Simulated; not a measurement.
# Te2U2, PBE +U: a self-consistent calculation at fixed positions

Program: an electronic-structure code (development build), plane waves with its own PAW datasets. The cell matches entry 1540039 of the Crystallography Open Database, at 1.048 times its volume per atom.

## Input

Lengths are in Å, energies in eV and positions fractional. Keys for the starting density, mixing and convergence are left out.

```yaml
crystal:
  lattice:
    - [3.12493113, 6.24986226, 3.12493113]
    - [3.12493113, 0.0, 3.12493113]
    - [-3.12493113, 0.0, 3.12493113]
  atoms:
    - { symbol: Te, position: [0.0, 0.0, 0.0] }
    - { symbol: Te, position: [0.5, 0.0, 0.5] }
    - { symbol: U, position: [0.0, 0.5, 0.5], spin: 2.0 }
    - { symbol: U, position: [0.5, 0.5, 0.0], spin: -2.0 }
kpoints:
  mp_grid: { grid: [3, 5, 4], shift: [0.0, 0.0, 0.5] }
magnetization:
  spin_polarized: true
scf:
  occupations: { method: fermi_dirac }
hamiltonian:
  pseudopotentials: { kind: paw }
  xc: pbe
  hubbard:
    projectors: all-electron-ortho-atomic
    sites: [{ species: U, l: f, u: 3.72, j: 0.91 }]
basis:
  ecutwfc: 420
```

## Result

- Free energy: -42143.3402 eV per cell, -10535.8351 eV per atom (its zero depends on the PAW datasets)
- Energy extrapolated to zero smearing: -42143.3109 eV per cell
- Valence electrons: 60
- k-points at the start of the run: 30 (the crystal's symmetry wasn't imposed)
- Spin: collinear
- Total spin moment of the cell: about 0.0 μB

Electrons near each atom are the smooth valence density's integral over a sphere (radii in Å: Te 1.40, U 1.40). The spheres may overlap, only waves up to 11 Å⁻¹ are summed, and the values aren't ionic charges. The spin moments are the program's own, from other spheres that don't overlap.

| Atom | Electrons | Spin moment, μB |
|---|---|---|
| Te 1 | 14.34 | -0.01 |
| Te 2 | 14.34 | 0.01 |
| U 3 | 10.96 | 2.79 |
| U 4 | 10.96 | -2.79 |

Long-wave Fourier components of the smooth valence density, as the integral over the cell of the density times exp(-iG·r), in electrons:

| h k l | d, Å | Re | Im |
|---|---|---|---|
| 0 1 0 | 3.608 | 7.37 | 0.00 |
| 1 0 1 | 3.608 | 7.38 | 0.00 |
| 1 0 -1 | 3.608 | 7.38 | 0.00 |
| 2 1 0 | 3.608 | 7.37 | 0.00 |
| 1 1 1 | 3.125 | 31.3 | 0.00 |
| 1 1 -1 | 3.125 | 31.3 | 0.00 |
| 2 0 0 | 3.125 | 31.3 | 0.00 |
| 0 0 2 | 2.210 | 19.5 | 0.00 |
| 1 -1 1 | 2.210 | 19.6 | 0.00 |
| 1 -1 -1 | 2.210 | 19.6 | 0.00 |
| 2 2 0 | 2.210 | 19.5 | 0.00 |
| 3 1 1 | 2.210 | 19.6 | 0.00 |
| 3 1 -1 | 2.210 | 19.6 | 0.00 |
| 1 1 2 | 1.976 | 0.03 | 0.00 |

This state isn't known to be the ground state. An open f shell has many self-consistent states, and a run often ends in a higher one.
